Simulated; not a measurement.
# H8Th4, a composed functional: a self-consistent calculation at fixed positions

Program: an electronic-structure code (development build), plane waves with its own PAW datasets. The cell is a known structure type with other elements put in, at an estimated volume. It was generated, and needn't be a real material.

## Input

Lengths are in Å, energies in eV and positions fractional. Keys for the starting density, mixing and convergence are left out.

```yaml
crystal:
  lattice:
    - [6.427776, 0.0, 0.0]
    - [0.0, 3.944489, 0.0]
    - [0.0, 0.0, 7.436611]
  atoms:
    - { symbol: H, position: [0.043, 0.25, 0.174] }
    - { symbol: H, position: [0.457, 0.75, 0.674] }
    - { symbol: H, position: [0.543, 0.25, 0.326] }
    - { symbol: H, position: [0.957, 0.75, 0.826] }
    - { symbol: Th, position: [0.26029, 0.25, 0.88863] }
    - { symbol: Th, position: [0.23971, 0.75, 0.38863] }
    - { symbol: Th, position: [0.76029, 0.25, 0.61137] }
    - { symbol: Th, position: [0.73971, 0.75, 0.11137] }
    - { symbol: H, position: [0.646, 0.25, 0.9135] }
    - { symbol: H, position: [0.854, 0.75, 0.4135] }
    - { symbol: H, position: [0.146, 0.25, 0.5865] }
    - { symbol: H, position: [0.354, 0.75, 0.0865] }
kpoints:
  mp_grid: { grid: [3, 5, 3], shift: [0.0, 0.0, 0.5] }
magnetization:
  spin_polarized: false
scf:
  occupations: { method: cold, width: 0.0173 }
  lower_state_search: "off"
hamiltonian:
  pseudopotentials: { kind: paw }
  xc: { exchange: { b88: 0.52, rpw86: 0.48 }, correlation: pbesol }
basis:
  ecutwfc: 420
```

## Result

- Free energy: -53429.5425 eV per cell, -4452.4619 eV per atom (its zero depends on the PAW datasets)
- Energy extrapolated to zero smearing: -53429.5425 eV per cell
- Valence electrons: 56
- k-points at the start of the run: 12
- Spin: not polarised

Electrons near each atom are the smooth valence density's integral over a sphere (radii in Å: H 0.66, Th 1.40). The spheres may overlap, only waves up to 11 Å⁻¹ are summed, and the values aren't ionic charges.

| Atom | Electrons |
|---|---|
| H 1 | 0.60 |
| H 2 | 0.60 |
| H 3 | 0.60 |
| H 4 | 0.60 |
| Th 5 | 8.45 |
| Th 6 | 8.45 |
| Th 7 | 8.45 |
| Th 8 | 8.45 |
| H 9 | 0.67 |
| H 10 | 0.67 |
| H 11 | 0.67 |
| H 12 | 0.67 |

Long-wave Fourier components of the smooth valence density, as the integral over the cell of the density times exp(-iG·r), in electrons:

| h k l | d, Å | Re | Im |
|---|---|---|---|
| 1 0 1 | 4.863 | -1.67 | 0.00 |
| 1 0 -1 | 4.863 | -1.67 | 0.00 |
| 0 0 2 | 3.718 | 3.47 | 0.00 |
| 0 1 1 | 3.485 | 11.7 | 0.00 |
| 0 1 -1 | 3.485 | -11.7 | 0.00 |
| 1 0 2 | 3.219 | 14.1 | 0.00 |
| 1 0 -2 | 3.219 | -14.1 | 0.00 |
| 2 0 0 | 3.214 | -15.1 | 0.00 |
| 1 1 1 | 3.063 | -10.3 | 0.00 |
| 1 1 -1 | 3.063 | -10.3 | 0.00 |
| 1 -1 1 | 3.063 | 10.3 | 0.00 |
| 1 -1 -1 | 3.063 | 10.3 | 0.00 |
| 2 0 1 | 2.950 | -1.11 | 0.00 |
| 2 0 -1 | 2.950 | 1.11 | 0.00 |

This state isn't known to be the ground state.
